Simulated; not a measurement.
# Ba3PbO, PBE: a self-consistent calculation at fixed positions

Program: an electronic-structure code (development build), plane waves with its own PAW datasets. The cell is a crystal's, with a point defect. It was generated, and needn't be a real material.

## Input

Lengths are in Å, energies in eV and positions fractional. Keys for the starting density, mixing and convergence are left out.

```yaml
crystal:
  lattice:
    - [5.502804, 0.04228, -0.003004]
    - [0.04228, 5.400347, -0.066547]
    - [-0.003004, -0.066547, 5.414378]
  atoms:
    - { symbol: Ba, position: [0.99189, 0.993388, 0.995637] }
    - { symbol: Ba, position: [0.998379, 0.498715, 0.506243] }
    - { symbol: Pb, position: [0.507107, 0.987694, 0.498208] }
    - { symbol: Ba, position: [0.535339, 0.517136, 0.999866] }
    - { symbol: O, position: [0.473217, 0.50291, 0.512839] }
kpoints:
  mp_grid: { grid: [3, 4, 4], shift: [0.0, 0.5, 0.5] }
magnetization:
  spin_polarized: false
scf:
  occupations: { method: fermi_dirac }
  lower_state_search: "off"
hamiltonian:
  pseudopotentials: { kind: paw }
  xc: pbe
basis:
  ecutwfc: 420
```

## Result

- Free energy: -30324.3142 eV per cell, -6064.8628 eV per atom (its zero depends on the PAW datasets)
- Energy extrapolated to zero smearing: -30324.2760 eV per cell
- Valence electrons: 50
- k-points at the start of the run: 24
- Spin: not polarised

Electrons near each atom are the smooth valence density's integral over a sphere (radii in Å: Ba 1.40, Pb 1.40, O 0.95). The spheres may overlap, only waves up to 11 Å⁻¹ are summed, and the values aren't ionic charges.

| Atom | Electrons |
|---|---|
| Ba 1 | 7.42 |
| Ba 2 | 7.42 |
| Pb 3 | 12.01 |
| Ba 4 | 7.43 |
| O 5 | 5.53 |

Long-wave Fourier components of the smooth valence density, as its integral over the cell times exp(-iG·r), in electrons:

| h k l | d, Å | Re | Im |
|---|---|---|---|
| 1 0 0 | 5.502 | -9.88 | 1.48 |
| 0 0 1 | 5.413 | -10.1 | 0.79 |
| 0 1 0 | 5.399 | -1.13 | 1.95 |
| 1 1 0 | 3.884 | 0.27 | -0.75 |
| 0 1 -1 | 3.870 | 0.66 | 0.55 |
| 1 0 -1 | 3.860 | 9.51 | 1.73 |
| 1 0 1 | 3.857 | 9.63 | 1.76 |
| 1 -1 0 | 3.824 | 0.58 | 1.59 |
| 0 1 1 | 3.776 | 0.64 | -0.63 |
| 1 1 -1 | 3.183 | 14.3 | -1.68 |
| 1 -1 1 | 3.148 | 14.1 | -1.76 |
| 1 1 1 | 3.129 | 13.7 | -0.81 |
| 1 -1 -1 | 3.099 | 13.8 | -2.56 |
| 2 0 0 | 2.751 | 19.1 | -0.09 |

This state isn't known to be the ground state.
